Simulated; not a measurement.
# Rb2B2H8, a composed functional: a self-consistent calculation at fixed positions

Program: an electronic-structure code (development build), plane waves with its own PAW datasets. The cell is a slab in vacuum. It was generated, and needn't be a real material.

## Input

Lengths are in Å, energies in eV and positions fractional. Keys for the starting density, mixing and convergence are left out.

```yaml
crystal:
  lattice:
    - [5.493279, 0.0, 0.0]
    - [0.000648, -6.751207, 0.0]
    - [0.0, 0.0, 11.39838]
  atoms:
    - { symbol: Rb, position: [0.759182, 0.174931, 0.071845] }
    - { symbol: Rb, position: [0.222885, 0.719074, 0.034976] }
    - { symbol: B, position: [0.757138, 0.58956, 0.122355] }
    - { symbol: B, position: [0.250087, 0.938166, 0.257186] }
    - { symbol: H, position: [0.558606, 0.5256, 0.170274] }
    - { symbol: H, position: [0.241762, 0.355147, 0.083236] }
    - { symbol: H, position: [0.911408, 0.543004, 0.174291] }
    - { symbol: H, position: [0.223967, 0.753738, 0.257362] }
    - { symbol: H, position: [0.06174, 0.997433, 0.206773] }
    - { symbol: H, position: [0.750692, 0.543183, 0.021845] }
    - { symbol: H, position: [0.418646, 0.98833, 0.211236] }
    - { symbol: H, position: [0.760624, 0.760524, 0.118593] }
kpoints:
  mp_grid: { grid: [4, 3, 1], shift: [0.0, 0.0, 0.0] }
magnetization:
  spin_polarized: false
scf:
  occupations: { method: fermi_dirac }
  lower_state_search: "off"
hamiltonian:
  pseudopotentials: { kind: paw }
  xc: { exchange: r2scan, correlation: pbe }
basis:
  ecutwfc: 500
```

## Result

- Free energy: -6995.8902 eV per cell, -582.9909 eV per atom (its zero depends on the PAW datasets)
- Energy extrapolated to zero smearing: -6995.8556 eV per cell
- Valence electrons: 32
- k-points at the start of the run: 7
- Spin: not polarised

Electrons near each atom are the smooth valence density's integral over a sphere (radii in Å: Rb 1.40, B 1.15, H 0.66). The spheres may overlap, only waves up to 11 Å⁻¹ are summed, and the values aren't ionic charges.

| Atom | Electrons |
|---|---|
| Rb 1 | 7.49 |
| Rb 2 | 7.50 |
| B 3 | 3.82 |
| B 4 | 3.11 |
| H 5 | 0.73 |
| H 6 | 0.58 |
| H 7 | 0.90 |
| H 8 | 0.76 |
| H 9 | 0.77 |
| H 10 | 0.82 |
| H 11 | 0.87 |
| H 12 | 0.84 |

Long-wave Fourier components of the smooth valence density, as its integral over the cell times exp(-iG·r), in electrons:

| h k l | d, Å | Re | Im |
|---|---|---|---|
| 0 0 1 | 11.398 | 21.7 | -16.5 |
| 0 1 0 | 6.751 | 0.18 | 4.77 |
| 0 1 1 | 5.809 | 0.32 | 0.78 |
| 0 1 -1 | 5.809 | -4.30 | 3.73 |
| 0 0 2 | 5.699 | 6.30 | -15.5 |
| 1 0 0 | 5.493 | 1.89 | 0.18 |
| 1 0 1 | 4.949 | 1.78 | 1.45 |
| 1 0 -1 | 4.949 | 1.31 | 2.79 |
| 0 1 2 | 4.355 | -3.14 | 1.40 |
| 0 1 -2 | 4.355 | -2.94 | -1.56 |
| 1 1 0 | 4.261 | 9.07 | -0.62 |
| 1 -1 0 | 4.261 | -9.04 | -2.39 |
| 1 1 1 | 3.991 | 4.67 | -1.07 |
| 1 1 -1 | 3.991 | 9.49 | 5.01 |

This state isn't known to be the ground state.
